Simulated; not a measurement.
# Ni2Se4S, LDA: a self-consistent calculation at fixed positions

Program: an electronic-structure code (development build), plane waves with its own PAW datasets. The cell is a crystal's, with a point defect. It was generated, and needn't be a real material.

## Input

Lengths are in Å, energies in eV and positions fractional. Keys for the starting density, mixing and convergence are left out.

```yaml
crystal:
  lattice:
    - [-3.283705, 3.21263, 2.813786]
    - [3.227415, -3.256902, 2.799752]
    - [3.289303, 3.2625, -2.865483]
  atoms:
    - { symbol: Ni, position: [0.244705, 0.284219, 0.972881] }
    - { symbol: Ni, position: [0.791101, 0.737972, 0.9906] }
    - { symbol: Se, position: [0.641473, 0.140795, 0.796601] }
    - { symbol: Se, position: [0.169445, 0.298681, 0.519822] }
    - { symbol: Se, position: [0.342915, 0.832791, 0.19821] }
    - { symbol: Se, position: [0.857538, 0.623863, 0.477911] }
    - { symbol: S, position: [0.936605, 0.445615, 0.68375] }
kpoints:
  mp_grid: { grid: [4, 4, 4], shift: [0.5, 0.0, 0.0] }
magnetization:
  spin_polarized: false
scf:
  occupations: { method: cold, width: 0.0209 }
  lower_state_search: "off"
hamiltonian:
  pseudopotentials: { kind: paw }
  xc: lda
total_charge: 2
basis:
  ecutwfc: 420
```

## Result

- Free energy: -33966.0061 eV per cell, -4852.2866 eV per atom (its zero depends on the PAW datasets)
- Energy extrapolated to zero smearing: -33966.0061 eV per cell
- Valence electrons: 104
- k-points at the start of the run: 32
- Spin: not polarised

Electrons near each atom are the smooth valence density's integral over a sphere (radii in Å: Ni 1.38, Se 1.40, S 1.32). The spheres may overlap, only waves up to 11 Å⁻¹ are summed, and the values aren't ionic charges.

| Atom | Electrons |
|---|---|
| Ni 1 | 17.21 |
| Ni 2 | 17.12 |
| Se 3 | 14.91 |
| Se 4 | 15.06 |
| Se 5 | 14.72 |
| Se 6 | 15.56 |
| S 7 | 6.88 |

Long-wave Fourier components of the smooth valence density, as its integral over the cell times exp(-iG·r), in electrons:

| h k l | d, Å | Re | Im |
|---|---|---|---|
| 0 0 1 | 4.596 | 11.4 | 7.24 |
| 1 -1 0 | 4.589 | 10.1 | -4.17 |
| 1 0 -1 | 4.295 | 0.79 | -2.46 |
| 0 1 -1 | 4.274 | -11.3 | 6.34 |
| 0 1 0 | 4.211 | -6.59 | -2.89 |
| 1 0 0 | 4.208 | 7.07 | -1.01 |
| 1 -1 -1 | 3.258 | 14.2 | 0.85 |
| 1 -1 1 | 3.237 | 9.95 | 3.41 |
| 1 1 -1 | 2.806 | 14.9 | 15.3 |
| 1 0 -2 | 2.612 | 32.4 | -0.56 |
| 0 1 -2 | 2.602 | -28.3 | -1.11 |
| 2 -1 -1 | 2.594 | -19.2 | 7.08 |
| 1 -2 1 | 2.580 | 16.6 | -11.5 |
| 1 -2 0 | 2.571 | -35.5 | 10.8 |

This state isn't known to be the ground state.
